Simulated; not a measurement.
# F3RbCa, a composed functional: a self-consistent calculation at fixed positions

Program: an electronic-structure code (development build), plane waves with its own PAW datasets. The cell is strained, with displaced atoms. It was generated, and needn't be a real material.

## Input

Lengths are in Å, energies in eV and positions fractional. Keys for the starting density, mixing and convergence are left out.

```yaml
crystal:
  lattice:
    - [4.519127, 0.081842, -0.018133]
    - [0.081842, 4.533682, 0.016852]
    - [-0.018133, 0.016852, 4.502094]
  atoms:
    - { symbol: F, position: [0.980062, 0.500442, 0.502948] }
    - { symbol: F, position: [0.495406, 0.012306, 0.504189] }
    - { symbol: F, position: [0.499151, 0.494925, 0.0108] }
    - { symbol: Rb, position: [0.996241, 0.989399, 0.990394] }
    - { symbol: Ca, position: [0.507029, 0.504254, 0.507179] }
kpoints:
  mp_grid: { grid: [4, 4, 4], shift: [0.5, 0.5, 0.0] }
magnetization:
  spin_polarized: false
scf:
  occupations: { method: gaussian, width: 0.1462 }
  lower_state_search: "off"
hamiltonian:
  pseudopotentials: { kind: paw }
  xc: { exchange: { b88: 0.42, slater: 0.58 }, correlation: pbesol }
basis:
  ecutwfc: 420
```

## Result

- Free energy: -7381.9555 eV per cell, -1476.3911 eV per atom (its zero depends on the PAW datasets)
- Energy extrapolated to zero smearing: -7381.9555 eV per cell
- Valence electrons: 40
- k-points at the start of the run: 32
- Spin: not polarised

Electrons near each atom are the smooth valence density's integral over a sphere (radii in Å: F 0.96, Rb 1.40, Ca 1.40). The spheres may overlap, only waves up to 11 Å⁻¹ are summed, and the values aren't ionic charges.

| Atom | Electrons |
|---|---|
| F 1 | 6.68 |
| F 2 | 6.68 |
| F 3 | 6.68 |
| Rb 4 | 7.43 |
| Ca 5 | 8.68 |

Long-wave Fourier components of the smooth valence density, as the integral over the cell of the density times exp(-iG·r), in electrons:

| h k l | d, Å | Re | Im |
|---|---|---|---|
| 0 1 0 | 4.531 | -7.69 | -0.09 |
| 1 0 0 | 4.517 | -7.72 | 1.06 |
| 0 0 1 | 4.502 | -7.68 | 0.55 |
| 1 1 0 | 3.259 | 4.84 | -0.23 |
| 0 1 1 | 3.206 | 4.71 | 0.83 |
| 1 0 -1 | 3.202 | 4.79 | -1.09 |
| 0 1 -1 | 3.182 | 4.72 | -0.05 |
| 1 0 1 | 3.175 | 4.68 | -0.39 |
| 1 -1 0 | 3.143 | 4.68 | -1.78 |
| 1 1 -1 | 2.640 | 13.7 | 1.38 |
| 1 1 1 | 2.639 | 13.7 | 1.10 |
| 1 -1 -1 | 2.590 | 13.4 | 1.13 |
| 1 -1 1 | 2.564 | 13.3 | 0.84 |
| 0 2 0 | 2.266 | 20.3 | -0.33 |

This state isn't known to be the ground state.
